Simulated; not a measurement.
# SmCd2, HSE06: a self-consistent calculation at fixed positions

Program: an electronic-structure code (development build), plane waves with its own PAW datasets. The cell matches entry 1524583 of the Crystallography Open Database, at 0.971 times its volume per atom.

## Input

Lengths are in Å, energies in eV and positions fractional. Keys for the starting density, mixing and convergence are left out.

```yaml
crystal:
  lattice:
    - [4.93034622, 0.0, 0.0]
    - [-2.46517311, 4.26980459, 0.0]
    - [0.0, 0.0, 3.42420912]
  atoms:
    - { symbol: Sm, position: [0.0, 0.0, 0.0] }
    - { symbol: Cd, position: [0.3333, 0.6667, 0.43] }
    - { symbol: Cd, position: [0.6667, 0.3333, 0.57] }
kpoints:
  mp_grid: { grid: [3, 3, 3], shift: [0, 0, 0] }
magnetization:
  spin_polarized: false
scf:
  occupations: { method: fermi_dirac, width: 0.1153 }
hamiltonian:
  pseudopotentials: { kind: paw }
  xc: hse06
basis:
  ecutwfc: 420
```

## Result

The hybrid ran on the mesh above. Its free energy and density were then corrected to a 4×4×5 mesh, by adding the change that a PBE run showed between the two meshes.

- Free energy: -24757.8738 eV per cell, -8252.6246 eV per atom (its zero depends on the PAW datasets)
- Valence electrons: 56
- k-points at the start of the run: 10
- Spin: not polarised

Electrons near each atom are the smooth valence density's integral over a sphere (radii in Å: Sm 1.40, Cd 1.40). The spheres may overlap, only waves up to 11 Å⁻¹ are summed, and the values aren't ionic charges.

| Atom | Electrons |
|---|---|
| Sm 1 | 13.80 |
| Cd 2 | 18.86 |
| Cd 3 | 18.86 |

Long-wave Fourier components of the smooth valence density, as its integral over the cell times exp(-iG·r), in electrons:

| h k l | d, Å | Re | Im |
|---|---|---|---|
| 1 -1 0 | 4.270 | -4.84 | 0.00 |
| 0 1 0 | 4.270 | -4.82 | 0.00 |
| 1 0 0 | 4.270 | -4.82 | 0.00 |
| 0 0 1 | 3.424 | -16.7 | 0.00 |
| 1 -1 1 | 2.671 | 28.1 | 0.00 |
| 1 -1 -1 | 2.671 | 9.89 | 0.00 |
| 0 1 1 | 2.671 | 28.1 | 0.00 |
| 0 1 -1 | 2.671 | 9.87 | 0.00 |
| 1 0 1 | 2.671 | 9.87 | 0.00 |
| 1 0 -1 | 2.671 | 28.1 | 0.00 |
| 1 -2 0 | 2.465 | 30.0 | 0.00 |
| 2 -1 0 | 2.465 | 30.0 | 0.00 |
| 1 1 0 | 2.465 | 30.0 | 0.00 |
| 2 -2 0 | 2.135 | -4.10 | 0.00 |

A later search on this cell and these settings reached a lower state, so the state above isn't the ground state.
